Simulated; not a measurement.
# Se8P8, r2SCAN: a self-consistent calculation at fixed positions

Program: an electronic-structure code (development build), plane waves with its own PAW datasets. The cell is a known structure type with other elements put in, then strained and with its atoms displaced. It was generated, and needn't be a real material.

## Input

Lengths are in Å, energies in eV and positions fractional. Keys for the starting density, mixing and convergence are left out.

```yaml
crystal:
  lattice:
    - [4.927879, 4.612029, -0.04984]
    - [4.868569, -4.547973, -0.03203]
    - [1.994803, 0.029375, -8.876064]
  atoms:
    - { symbol: Se, position: [0.547518, 0.462696, 0.248709] }
    - { symbol: Se, position: [0.466117, 0.537133, 0.751146] }
    - { symbol: P, position: [0.534735, 0.764042, 0.137605] }
    - { symbol: P, position: [0.235832, 0.471202, 0.36744] }
    - { symbol: P, position: [0.471081, 0.238515, 0.876325] }
    - { symbol: P, position: [0.766891, 0.53507, 0.622457] }
    - { symbol: Se, position: [0.046998, 0.958572, 0.249121] }
    - { symbol: Se, position: [0.949072, 0.049231, 0.750013] }
    - { symbol: Se, position: [0.478934, 0.90228, 0.338766] }
    - { symbol: Se, position: [0.104696, 0.514639, 0.172335] }
    - { symbol: Se, position: [0.514787, 0.10025, 0.670254] }
    - { symbol: Se, position: [0.898249, 0.494347, 0.835196] }
    - { symbol: P, position: [0.190181, 0.79436, 0.440403] }
    - { symbol: P, position: [0.203589, 0.805742, 0.071741] }
    - { symbol: P, position: [0.797501, 0.20588, 0.564649] }
    - { symbol: P, position: [0.792354, 0.194983, 0.929394] }
kpoints:
  mp_grid: { grid: [3, 3, 2], shift: [0.0, 0.0, 0.5] }
magnetization:
  spin_polarized: false
scf:
  occupations: { method: gaussian, width: 0.0614 }
  lower_state_search: "off"
hamiltonian:
  pseudopotentials: { kind: paw }
  xc: r2scan
basis:
  ecutwfc: 500
```

## Result

- Free energy: -49896.8298 eV per cell, -3118.5519 eV per atom (its zero depends on the PAW datasets)
- Energy extrapolated to zero smearing: -49896.8298 eV per cell
- Valence electrons: 168
- k-points at the start of the run: 9
- Spin: not polarised

Electrons near each atom are the smooth valence density's integral over a sphere (radii in Å: Se 1.40, P 1.39). The spheres may overlap, only waves up to 11 Å⁻¹ are summed, and the values aren't ionic charges.

| Atom | Electrons |
|---|---|
| Se 1 | 15.36 |
| Se 2 | 15.38 |
| P 3 | 4.93 |
| P 4 | 4.92 |
| P 5 | 4.90 |
| P 6 | 4.76 |
| Se 7 | 15.32 |
| Se 8 | 15.36 |
| Se 9 | 15.41 |
| Se 10 | 15.50 |
| Se 11 | 15.40 |
| Se 12 | 15.30 |
| P 13 | 4.81 |
| P 14 | 4.94 |
| P 15 | 4.90 |
| P 16 | 4.95 |

Long-wave Fourier components of the smooth valence density, as the integral over the cell of the density times exp(-iG·r), in electrons:

| h k l | d, Å | Re | Im |
|---|---|---|---|
| 0 0 1 | 8.859 | -0.47 | -0.26 |
| 1 0 0 | 6.646 | -8.29 | 1.02 |
| 0 1 0 | 6.568 | -7.97 | 0.07 |
| 1 0 1 | 5.782 | -9.83 | -0.40 |
| 0 1 1 | 5.714 | 7.53 | 0.06 |
| 1 0 -1 | 4.948 | 46.1 | 1.33 |
| 0 1 -1 | 4.926 | -44.8 | -0.69 |
| 1 1 0 | 4.770 | 22.5 | -0.52 |
| 1 1 1 | 4.666 | -1.19 | 0.10 |
| 1 -1 0 | 4.580 | -8.41 | -1.48 |
| 0 0 2 | 4.429 | -71.7 | 1.08 |
| 1 -1 1 | 4.074 | 3.37 | -0.17 |
| 1 -1 -1 | 4.062 | -0.84 | -0.76 |
| 1 0 2 | 3.995 | 0.12 | -0.47 |

This state isn't known to be the ground state.
